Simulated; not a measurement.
# P6Sm, revPBE0: a self-consistent calculation at fixed positions

Program: an electronic-structure code (development build), plane waves with its own PAW datasets. The system is an isolated atom, molecule or cluster in a periodic box.

## Input

Lengths are in Å, energies in eV and positions fractional. Keys for the starting density, mixing and convergence are left out.

```yaml
crystal:
  lattice:
    - [12.949365, 0.0, 0.0]
    - [0.0, 12.949365, 0.0]
    - [0.0, 0.0, 12.949365]
  atoms:
    - { symbol: P, position: [0.5, 0.5, 0.287041384] }
    - { symbol: P, position: [0.5, 0.287041384, 0.5] }
    - { symbol: P, position: [0.712958616, 0.5, 0.5] }
    - { symbol: P, position: [0.287041384, 0.5, 0.5] }
    - { symbol: P, position: [0.5, 0.712958616, 0.5] }
    - { symbol: P, position: [0.5, 0.5, 0.712958616] }
    - { symbol: Sm, position: [0.5, 0.5, 0.5], spin: 5 }
kpoints:
  mp_grid: { grid: [1, 1, 1], shift: [0, 0, 0] }
magnetization:
  spin_polarized: true
scf:
  occupations: { method: gaussian, width: 0.1279 }
hamiltonian:
  pseudopotentials: { kind: paw }
  xc: revpbe0
basis:
  ecutwfc: 420
```

## Result

- Free energy: -12784.0226 eV per cell, -1826.2889 eV per atom (its zero depends on the PAW datasets)
- Energy extrapolated to zero smearing: -12784.0226 eV per cell
- Valence electrons: 46
- k-points at the start of the run: 1
- Spin: collinear
- Total spin moment of the cell: about 10.0 μB

Electrons near each atom are the smooth valence density's integral over a sphere (radii in Å: P 1.39, Sm 1.40). The spheres may overlap, only waves up to 11 Å⁻¹ are summed, and the values aren't ionic charges. The spin moments are the program's own, from other spheres that don't overlap.

| Atom | Electrons | Spin moment, μB |
|---|---|---|
| P 1 | 3.91 | 1.37 |
| P 2 | 3.91 | 1.37 |
| P 3 | 3.90 | -1.32 |
| P 4 | 3.90 | -1.32 |
| P 5 | 3.91 | 1.37 |
| P 6 | 3.91 | 1.37 |
| Sm 7 | 13.79 | 5.10 |

Long-wave Fourier components of the smooth valence density, as its integral over the cell times exp(-iG·r), in electrons:

| h k l | d, Å | Re | Im |
|---|---|---|---|
| 0 0 1 | 12.949 | -36.3 | 0.00 |
| 0 1 0 | 12.949 | -36.3 | 0.00 |
| 1 0 0 | 12.949 | -36.3 | 0.00 |
| 0 1 1 | 9.157 | 27.6 | 0.00 |
| 0 1 -1 | 9.157 | 27.6 | 0.00 |
| 1 0 1 | 9.157 | 27.6 | 0.00 |
| 1 0 -1 | 9.157 | 27.6 | 0.00 |
| 1 1 0 | 9.157 | 27.6 | 0.00 |
| 1 -1 0 | 9.157 | 27.6 | 0.00 |
| 1 1 1 | 7.476 | -19.8 | 0.00 |
| 1 1 -1 | 7.476 | -19.8 | 0.00 |
| 1 -1 1 | 7.476 | -19.8 | 0.00 |
| 1 -1 -1 | 7.476 | -19.8 | 0.00 |
| 0 0 2 | 6.475 | 22.4 | 0.00 |

This state isn't known to be the ground state.
